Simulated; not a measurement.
# S4Ge4, PBE: a self-consistent calculation at fixed positions

Program: an electronic-structure code (development build), plane waves with its own PAW datasets. The cell is strained, with displaced atoms. It was generated, and needn't be a real material.

## Input

Lengths are in Å, energies in eV and positions fractional. Keys for the starting density, mixing and convergence are left out.

```yaml
crystal:
  lattice:
    - [10.324343, -0.039421, 0.307006]
    - [-0.013713, 3.556802, -0.099535]
    - [0.125925, -0.117362, 4.062231]
  atoms:
    - { symbol: S, position: [0.854088, 0.238428, 0.460282] }
    - { symbol: S, position: [0.653363, 0.744889, 0.02589] }
    - { symbol: S, position: [0.333371, 0.278086, 0.957683] }
    - { symbol: S, position: [0.147603, 0.698082, 0.540922] }
    - { symbol: Ge, position: [0.123467, 0.228328, 0.116551] }
    - { symbol: Ge, position: [0.375886, 0.702936, 0.617787] }
    - { symbol: Ge, position: [0.623106, 0.253065, 0.375178] }
    - { symbol: Ge, position: [0.878849, 0.746985, 0.923579] }
kpoints:
  mp_grid: { grid: [2, 5, 5], shift: [0.5, 0.0, 0.5] }
magnetization:
  spin_polarized: false
scf:
  occupations: { method: fermi_dirac }
  lower_state_search: "off"
hamiltonian:
  pseudopotentials: { kind: paw }
  xc: pbe
basis:
  ecutwfc: 420
```

## Result

- Free energy: -20788.6213 eV per cell, -2598.5777 eV per atom (its zero depends on the PAW datasets)
- Energy extrapolated to zero smearing: -20788.6161 eV per cell
- Valence electrons: 80
- k-points at the start of the run: 25
- Spin: not polarised

Electrons near each atom are the smooth valence density's integral over a sphere (radii in Å: S 1.32, Ge 1.40). The spheres may overlap, only waves up to 11 Å⁻¹ are summed, and the values aren't ionic charges.

| Atom | Electrons |
|---|---|
| S 1 | 5.34 |
| S 2 | 5.51 |
| S 3 | 5.63 |
| S 4 | 5.39 |
| Ge 5 | 12.91 |
| Ge 6 | 13.05 |
| Ge 7 | 12.96 |
| Ge 8 | 12.72 |

Long-wave Fourier components of the smooth valence density, as its integral over the cell times exp(-iG·r), in electrons:

| h k l | d, Å | Re | Im |
|---|---|---|---|
| 1 0 0 | 10.310 | 0.93 | -0.48 |
| 2 0 0 | 5.155 | -4.91 | -0.31 |
| 0 0 1 | 4.052 | 1.95 | -2.23 |
| 1 0 1 | 3.851 | 20.6 | -0.26 |
| 1 0 -1 | 3.696 | 11.3 | 2.51 |
| 0 1 0 | 3.552 | -3.55 | -0.49 |
| 3 0 0 | 3.437 | 0.71 | 1.29 |
| 1 -1 0 | 3.364 | 3.51 | 2.08 |
| 1 1 0 | 3.353 | 2.48 | 2.37 |
| 2 0 1 | 3.283 | -25.5 | 0.55 |
| 2 0 -1 | 3.096 | 23.6 | 1.04 |
| 2 -1 0 | 2.932 | 28.6 | -3.90 |
| 2 1 0 | 2.918 | -27.7 | -2.93 |
| 0 1 -1 | 2.749 | 25.6 | 4.42 |

This state isn't known to be the ground state.
